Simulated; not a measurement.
# Li2N2O6, a composed functional: a self-consistent calculation at fixed positions

Program: an electronic-structure code (development build), plane waves with its own PAW datasets. The cell is a known structure type with other elements put in, at an estimated volume, with no exact symmetry. It was generated, and needn't be a real material.

## Input

Lengths are in Å, energies in eV and positions fractional. Keys for the starting density, mixing and convergence are left out.

```yaml
crystal:
  lattice:
    - [1.9000864, -4.34949332, -0.00220048]
    - [0.01753895, 2.61265486, -3.99124723]
    - [5.77749867, 0.0205122, -0.0123213]
  atoms:
    - { symbol: Li, position: [0.041797, 0.049651, 0.986722] }
    - { symbol: Li, position: [0.006505, 0.533159, 0.485635] }
    - { symbol: "N", position: [0.51713, 0.806795, 0.736232] }
    - { symbol: "N", position: [0.561611, 0.319071, 0.239459] }
    - { symbol: O, position: [0.993572, 0.782659, 0.728722] }
    - { symbol: O, position: [0.474694, 0.182872, 0.746642] }
    - { symbol: O, position: [0.977891, 0.276979, 0.774169] }
    - { symbol: O, position: [0.053219, 0.223277, 0.245051] }
    - { symbol: O, position: [0.496595, 0.759682, 0.243387] }
    - { symbol: O, position: [0.98946, 0.74925, 0.282628] }
kpoints:
  mp_grid: { grid: [5, 5, 4], shift: [0.5, 0.0, 0.5] }
magnetization:
  spin_polarized: false
scf:
  occupations: { method: fermi_dirac, width: 0.0131 }
  lower_state_search: "off"
hamiltonian:
  pseudopotentials: { kind: paw }
  xc: { exchange: { rpw86: 0.34, pbe: 0.66 }, correlation: pbe }
basis:
  ecutwfc: 420
```

## Result

- Free energy: -4567.3074 eV per cell, -456.7307 eV per atom (its zero depends on the PAW datasets)
- Energy extrapolated to zero smearing: -4567.3031 eV per cell
- Valence electrons: 52
- k-points at the start of the run: 50
- Spin: not polarised

Electrons near each atom are the smooth valence density's integral over a sphere (radii in Å: Li 1.40, N 1.02, O 0.95). The spheres may overlap, only waves up to 11 Å⁻¹ are summed, and the values aren't ionic charges.

| Atom | Electrons |
|---|---|
| Li 1 | 5.26 |
| Li 2 | 5.32 |
| N 3 | 3.97 |
| N 4 | 3.94 |
| O 5 | 5.22 |
| O 6 | 5.26 |
| O 7 | 5.23 |
| O 8 | 5.24 |
| O 9 | 5.22 |
| O 10 | 5.26 |

Long-wave Fourier components of the smooth valence density, as its integral over the cell times exp(-iG·r), in electrons:

| h k l | d, Å | Re | Im |
|---|---|---|---|
| 0 0 1 | 5.122 | -0.79 | -0.04 |
| 1 -1 0 | 3.992 | -0.02 | -0.86 |
| 0 1 0 | 3.990 | 2.98 | 0.38 |
| 1 0 1 | 3.958 | -1.33 | -0.35 |
| 1 0 0 | 3.644 | 6.70 | -0.18 |
| 0 1 1 | 3.638 | 6.31 | 0.35 |
| 1 -1 1 | 3.612 | 5.89 | -1.73 |
| 1 -1 -1 | 2.827 | 1.51 | 5.95 |
| 0 1 -1 | 2.814 | 0.64 | -6.61 |
| 1 0 2 | 2.788 | 1.67 | 2.69 |
| 0 0 2 | 2.561 | -23.2 | 0.76 |
| 1 0 -1 | 2.477 | -0.23 | -0.39 |
| 0 1 2 | 2.465 | -1.64 | -0.84 |
| 1 -1 2 | 2.449 | -0.04 | -0.43 |

This state isn't known to be the ground state.
